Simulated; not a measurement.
# O10V4La2, PBEsol: a self-consistent calculation at fixed positions

Program: an electronic-structure code (development build), plane waves with its own PAW datasets. The cell is a known structure type with other elements put in, at an estimated volume. It was generated, and needn't be a real material.

## Input

Lengths are in Å, energies in eV and positions fractional. Keys for the starting density, mixing and convergence are left out.

```yaml
crystal:
  lattice:
    - [11.667381, 0.0, 0.0]
    - [0.0, 3.78582, 0.0]
    - [0.0, 0.0, 3.992572]
  atoms:
    - { symbol: O, position: [0.9176, 0.25, 0.959] }
    - { symbol: O, position: [0.5824, 0.25, 0.959] }
    - { symbol: O, position: [0.4176, 0.75, 0.041] }
    - { symbol: O, position: [0.0824, 0.75, 0.041] }
    - { symbol: O, position: [0.094, 0.25, 0.543] }
    - { symbol: O, position: [0.406, 0.25, 0.543] }
    - { symbol: O, position: [0.594, 0.75, 0.457] }
    - { symbol: O, position: [0.906, 0.75, 0.457] }
    - { symbol: O, position: [0.25, 0.25, 0.058] }
    - { symbol: O, position: [0.75, 0.75, 0.942] }
    - { symbol: V, position: [0.094, 0.25, 0.0942] }
    - { symbol: V, position: [0.406, 0.25, 0.0942] }
    - { symbol: V, position: [0.594, 0.75, 0.9058] }
    - { symbol: V, position: [0.906, 0.75, 0.9058] }
    - { symbol: La, position: [0.75, 0.25, 0.409] }
    - { symbol: La, position: [0.25, 0.75, 0.591] }
kpoints:
  mp_grid: { grid: [2, 5, 5], shift: [0.0, 0.0, 0.5] }
magnetization:
  spin_polarized: false
scf:
  occupations: { method: cold, width: 0.0579 }
  lower_state_search: "off"
hamiltonian:
  pseudopotentials: { kind: paw }
  xc: pbesol
basis:
  ecutwfc: 420
```

## Result

- Free energy: -29489.2838 eV per cell, -1843.0802 eV per atom (its zero depends on the PAW datasets)
- Energy extrapolated to zero smearing: -29489.2834 eV per cell
- Valence electrons: 134
- k-points at the start of the run: 18
- Spin: not polarised

Electrons near each atom are the smooth valence density's integral over a sphere (radii in Å: O 0.95, V 1.40, La 1.40). The spheres may overlap, only waves up to 11 Å⁻¹ are summed, and the values aren't ionic charges.

| Atom | Electrons |
|---|---|
| O 1 | 5.74 |
| O 2 | 5.74 |
| O 3 | 5.74 |
| O 4 | 5.74 |
| O 5 | 5.68 |
| O 6 | 5.68 |
| O 7 | 5.68 |
| O 8 | 5.68 |
| O 9 | 5.80 |
| O 10 | 5.80 |
| V 11 | 13.63 |
| V 12 | 13.63 |
| V 13 | 13.63 |
| V 14 | 13.63 |
| La 15 | 8.19 |
| La 16 | 8.19 |

Long-wave Fourier components of the smooth valence density, as its integral over the cell times exp(-iG·r), in electrons:

| h k l | d, Å | Re | Im |
|---|---|---|---|
| 2 0 0 | 5.834 | 9.82 | 0.00 |
| 0 0 1 | 3.993 | 31.8 | 0.00 |
| 1 0 1 | 3.777 | -8.85 | 0.00 |
| 1 0 -1 | 3.777 | 8.85 | 0.00 |
| 1 1 0 | 3.601 | -21.2 | 0.00 |
| 1 -1 0 | 3.601 | 21.2 | 0.00 |
| 2 0 1 | 3.295 | 12.3 | 0.00 |
| 2 0 -1 | 3.295 | 12.3 | 0.00 |
| 4 0 0 | 2.917 | -27.8 | 0.00 |
| 3 0 1 | 2.786 | -17.9 | 0.00 |
| 3 0 -1 | 2.786 | 17.9 | 0.00 |
| 0 1 1 | 2.747 | -15.2 | 0.00 |
| 0 1 -1 | 2.747 | 15.2 | 0.00 |
| 3 1 0 | 2.713 | -27.9 | 0.00 |

This state isn't known to be the ground state.
